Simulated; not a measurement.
# Au3Sc, PBEsol: a self-consistent calculation at fixed positions

Program: an electronic-structure code (development build), plane waves with its own PAW datasets. The cell is a known structure type with other elements put in, at an estimated volume. It was generated, and needn't be a real material.

## Input

Lengths are in Å, energies in eV and positions fractional. Keys for the starting density, mixing and convergence are left out.

```yaml
crystal:
  lattice:
    - [4.187559, 0.0, 0.0]
    - [0.0, 4.187559, 0.0]
    - [0.0, 0.0, 4.187559]
  atoms:
    - { symbol: Au, position: [0.0, 0.5, 0.5] }
    - { symbol: Au, position: [0.5, 0.0, 0.5] }
    - { symbol: Au, position: [0.5, 0.5, 0.0] }
    - { symbol: Sc, position: [0.0, 0.0, 0.0] }
kpoints:
  mp_grid: { grid: [4, 4, 4], shift: [0.5, 0.5, 0.5] }
magnetization:
  spin_polarized: false
scf:
  occupations: { method: fermi_dirac }
  lower_state_search: "off"
hamiltonian:
  pseudopotentials: { kind: paw }
  xc: pbesol
basis:
  ecutwfc: 420
```

## Result

- Free energy: -41134.5115 eV per cell, -10283.6279 eV per atom (its zero depends on the PAW datasets)
- Energy extrapolated to zero smearing: -41134.4357 eV per cell
- Valence electrons: 68
- k-points at the start of the run: 4
- Spin: not polarised

Electrons near each atom are the smooth valence density's integral over a sphere (radii in Å: Au 1.40, Sc 1.40). The spheres may overlap, only waves up to 11 Å⁻¹ are summed, and the values aren't ionic charges.

| Atom | Electrons |
|---|---|
| Au 1 | 17.86 |
| Au 2 | 17.86 |
| Au 3 | 17.86 |
| Sc 4 | 9.48 |

Long-wave Fourier components of the smooth valence density, as the integral over the cell of the density times exp(-iG·r), in electrons:

| h k l | d, Å | Re | Im |
|---|---|---|---|
| 0 0 1 | 4.188 | -6.76 | 0.00 |
| 0 1 0 | 4.188 | -6.76 | 0.00 |
| 1 0 0 | 4.188 | -6.76 | 0.00 |
| 0 1 1 | 2.961 | -5.38 | 0.00 |
| 0 1 -1 | 2.961 | -5.38 | 0.00 |
| 1 0 1 | 2.961 | -5.38 | 0.00 |
| 1 0 -1 | 2.961 | -5.38 | 0.00 |
| 1 1 0 | 2.961 | -5.38 | 0.00 |
| 1 -1 0 | 2.961 | -5.38 | 0.00 |
| 1 1 1 | 2.418 | 32.9 | 0.00 |
| 1 1 -1 | 2.418 | 32.9 | 0.00 |
| 1 -1 1 | 2.418 | 32.9 | 0.00 |
| 1 -1 -1 | 2.418 | 32.9 | 0.00 |
| 0 0 2 | 2.094 | 27.0 | 0.00 |

This state isn't known to be the ground state.
